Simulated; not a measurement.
# CuCrS2, a composed functional: a self-consistent calculation at fixed positions

Program: an electronic-structure code (development build), plane waves with its own PAW datasets. The cell is strained, with displaced atoms. It was generated, and needn't be a real material.

## Input

Lengths are in Å, energies in eV and positions fractional. Keys for the starting density, mixing and convergence are left out.

```yaml
crystal:
  lattice:
    - [1.803968, 3.08431, 0.03494]
    - [-1.732106, 3.04282, 0.037417]
    - [-0.02838, -1.967731, 6.234006]
  atoms:
    - { symbol: Cu, position: [0.179582, 0.110209, 0.453397], spin: 1.0 }
    - { symbol: Cr, position: [0.033484, 0.933567, 0.962996], spin: -3.0 }
    - { symbol: S, position: [0.228289, 0.318947, 0.772668], spin: 0.0 }
    - { symbol: S, position: [0.688353, 0.757879, 0.195977], spin: 0.0 }
kpoints:
  mp_grid: { grid: [4, 4, 2], shift: [0, 0, 0] }
magnetization:
  spin_polarized: true
scf:
  occupations: { method: fermi_dirac, width: 0.1134 }
hamiltonian:
  pseudopotentials: { kind: paw }
  xc:
    exchange: pbe
    correlation: pbe
    exx: { coeff: 0.112, omega: 0.3 }
basis:
  ecutwfc: 420
```

## Result

The hybrid ran on the mesh above. Its free energy and density were then corrected to a 6×6×3 mesh, by adding the change that a PBE run showed between the two meshes.

- Free energy: -11807.9691 eV per cell, -2951.9923 eV per atom (its zero depends on the PAW datasets)
- Valence electrons: 45
- k-points at the start of the run: 20
- Spin: collinear
- Total spin moment of the cell: about -3.0 μB

Electrons near each atom are the smooth valence density's integral over a sphere (radii in Å: Cu 1.40, Cr 1.40, S 1.32). The spheres may overlap, only waves up to 11 Å⁻¹ are summed, and the values aren't ionic charges. The spin moments are the program's own, from other spheres that don't overlap.

| Atom | Electrons | Spin moment, μB |
|---|---|---|
| Cu 1 | 18.63 | 0.01 |
| Cr 2 | 13.54 | -2.49 |
| S 3 | 5.80 | 0.05 |
| S 4 | 5.42 | 0.03 |

Long-wave Fourier components of the smooth valence density, as the integral over the cell of the density times exp(-iG·r), in electrons:

| h k l | d, Å | Re | Im |
|---|---|---|---|
| 0 0 1 | 6.257 | -2.41 | -1.98 |
| 0 0 2 | 3.128 | 16.0 | 11.5 |
| 1 0 0 | 3.057 | 14.8 | -15.4 |
| 1 1 -1 | 3.011 | 17.3 | 12.2 |
| 0 1 0 | 2.999 | 18.7 | -5.29 |
| 1 1 0 | 2.932 | 0.59 | -12.2 |
| 1 0 -1 | 2.929 | 1.16 | 9.43 |
| 0 1 -1 | 2.873 | -3.57 | 15.3 |
| 1 0 1 | 2.595 | 2.76 | 11.6 |
| 0 1 1 | 2.562 | -2.42 | 9.86 |
| 1 1 -2 | 2.537 | 1.68 | -11.8 |
| 1 1 1 | 2.401 | 4.94 | 16.1 |
| 1 0 -2 | 2.375 | 3.16 | -17.8 |
| 0 1 -2 | 2.343 | 10.7 | -12.2 |

This state isn't known to be the ground state. The atoms' spin moments are those before the correction to the finer mesh. A hybrid can settle in a wrong state on a partly filled d or f shell, so these values are doubtful.
